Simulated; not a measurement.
# Ta, a composed functional: a self-consistent calculation at fixed positions

Program: an electronic-structure code (development build), plane waves with its own PAW datasets. The cell is a known structure type with other elements put in, then strained and with its atoms displaced. It was generated, and needn't be a real material.

## Input

Lengths are in Å, energies in eV and positions fractional. Keys for the starting density, mixing and convergence are left out.

```yaml
crystal:
  lattice:
    - [-1.576381, 1.632298, 1.564691]
    - [1.605378, -1.663479, 1.624869]
    - [1.608197, 1.695296, -1.595872]
  atoms:
    - { symbol: Ta, position: [0.028866, 0.003298, 0.008024] }
kpoints:
  mp_grid: { grid: [5, 5, 5], shift: [0, 0, 0] }
magnetization:
  spin_polarized: false
scf:
  occupations: { method: cold, width: 0.0179 }
hamiltonian:
  pseudopotentials: { kind: paw }
  xc:
    exchange: pbe
    correlation: pbe
    exx: { coeff: 0.111, omega: 0.162 }
basis:
  ecutwfc: 420
```

## Result

The hybrid ran on the mesh above. Its free energy and density were then corrected to a 8×8×8 mesh, by adding the change that a PBE run showed between the two meshes.

- Free energy: -9932.3730 eV per cell, -9932.3730 eV per atom (its zero depends on the PAW datasets)
- Valence electrons: 13
- k-points at the start of the run: 63
- Spin: not polarised

Electrons near each atom are the smooth valence density's integral over a sphere (radii in Å: Ta 1.40). The spheres may overlap, only waves up to 11 Å⁻¹ are summed, and the values aren't ionic charges.

| Atom | Electrons |
|---|---|
| Ta 1 | 11.50 |

Long-wave Fourier components of the smooth valence density, as its integral over the cell times exp(-iG·r), in electrons:

| h k l | d, Å | Re | Im |
|---|---|---|---|
| 0 0 1 | 2.334 | 4.56 | -0.23 |
| 0 1 -1 | 2.325 | 4.55 | 0.14 |
| 1 -1 0 | 2.288 | 4.35 | -0.70 |
| 0 1 0 | 2.284 | 4.40 | -0.09 |
| 1 0 0 | 2.280 | 4.30 | -0.79 |
| 1 0 -1 | 2.243 | 4.21 | -0.56 |
| 1 -1 1 | 1.663 | 2.14 | -0.46 |
| 1 -1 -1 | 1.606 | 1.97 | -0.22 |
| 1 1 -1 | 1.594 | 1.90 | -0.29 |
| 0 1 -2 | 1.354 | 1.03 | 0.08 |
| 1 0 1 | 1.345 | 0.96 | -0.23 |
| 1 -2 1 | 1.345 | 0.97 | -0.19 |
| 0 1 1 | 1.330 | 0.93 | -0.07 |
| 0 2 -1 | 1.325 | 0.91 | 0.01 |

This state isn't known to be the ground state.
